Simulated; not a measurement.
# SeRb2Cl6, r2SCAN: a self-consistent calculation at fixed positions

Program: an electronic-structure code (development build), plane waves with its own PAW datasets. The cell is disordered. It was generated, and needn't be a real material. It carries a charge of +2 e.

## Input

Lengths are in Å, energies in eV and positions fractional. Keys for the starting density, mixing and convergence are left out.

```yaml
crystal:
  lattice:
    - [5.873227, -1.870386, -0.217336]
    - [-0.268875, 6.457032, -0.891753]
    - [-0.363305, 0.309468, 7.059354]
  atoms:
    - { symbol: Se, position: [0.97644, 0.422577, 0.786081] }
    - { symbol: Rb, position: [0.459085, 0.407906, 0.08137] }
    - { symbol: Rb, position: [0.988106, 0.915628, 0.371711] }
    - { symbol: Cl, position: [0.57622, 0.134328, 0.436729] }
    - { symbol: Cl, position: [0.062017, 0.941263, 0.909892] }
    - { symbol: Cl, position: [0.399455, 0.816638, 0.83424] }
    - { symbol: Cl, position: [0.359271, 0.35889, 0.605752] }
    - { symbol: Cl, position: [0.416055, 0.721673, 0.471104] }
    - { symbol: Cl, position: [0.714001, 0.673735, 0.725104] }
kpoints:
  mp_grid: { grid: [3, 3, 3], shift: [0.0, 0.5, 0.5] }
magnetization:
  spin_polarized: false
scf:
  occupations: { method: methfessel_paxton, width: 0.1031 }
  lower_state_search: "off"
hamiltonian:
  pseudopotentials: { kind: paw }
  xc: r2scan
total_charge: 2
basis:
  ecutwfc: 500
```

## Result

- Free energy: -18543.3621 eV per cell, -2060.3736 eV per atom (its zero depends on the PAW datasets)
- Energy extrapolated to zero smearing: -18543.3570 eV per cell
- Valence electrons: 74
- k-points at the start of the run: 14
- Spin: not polarised

Electrons near each atom are the smooth valence density's integral over a sphere (radii in Å: Se 1.40, Rb 1.40, Cl 1.28). The spheres may overlap, only waves up to 11 Å⁻¹ are summed, and the values aren't ionic charges.

| Atom | Electrons |
|---|---|
| Se 1 | 14.36 |
| Rb 2 | 7.42 |
| Rb 3 | 7.42 |
| Cl 4 | 5.96 |
| Cl 5 | 5.99 |
| Cl 6 | 5.97 |
| Cl 7 | 5.99 |
| Cl 8 | 6.01 |
| Cl 9 | 5.98 |

Long-wave Fourier components of the smooth valence density, as the integral over the cell of the density times exp(-iG·r), in electrons:

| h k l | d, Å | Re | Im |
|---|---|---|---|
| 0 0 1 | 6.981 | -4.53 | 19.9 |
| 0 1 0 | 6.094 | -7.93 | 2.52 |
| 1 0 0 | 5.758 | -0.18 | -3.94 |
| 1 -1 0 | 5.175 | 2.05 | 0.40 |
| 0 1 -1 | 4.923 | -4.09 | 12.5 |
| 1 0 -1 | 4.772 | 7.36 | -11.5 |
| 0 1 1 | 4.318 | -5.74 | -14.8 |
| 1 -1 -1 | 4.178 | 6.40 | 7.19 |
| 1 0 1 | 4.172 | 5.65 | 7.75 |
| 1 -1 1 | 4.137 | -5.03 | -13.3 |
| 1 1 0 | 3.608 | 0.90 | -2.24 |
| 0 0 2 | 3.490 | -4.42 | 12.3 |
| 1 1 -1 | 3.442 | -13.7 | 8.66 |
| 0 1 -2 | 3.217 | 17.0 | -11.6 |

This state isn't known to be the ground state.
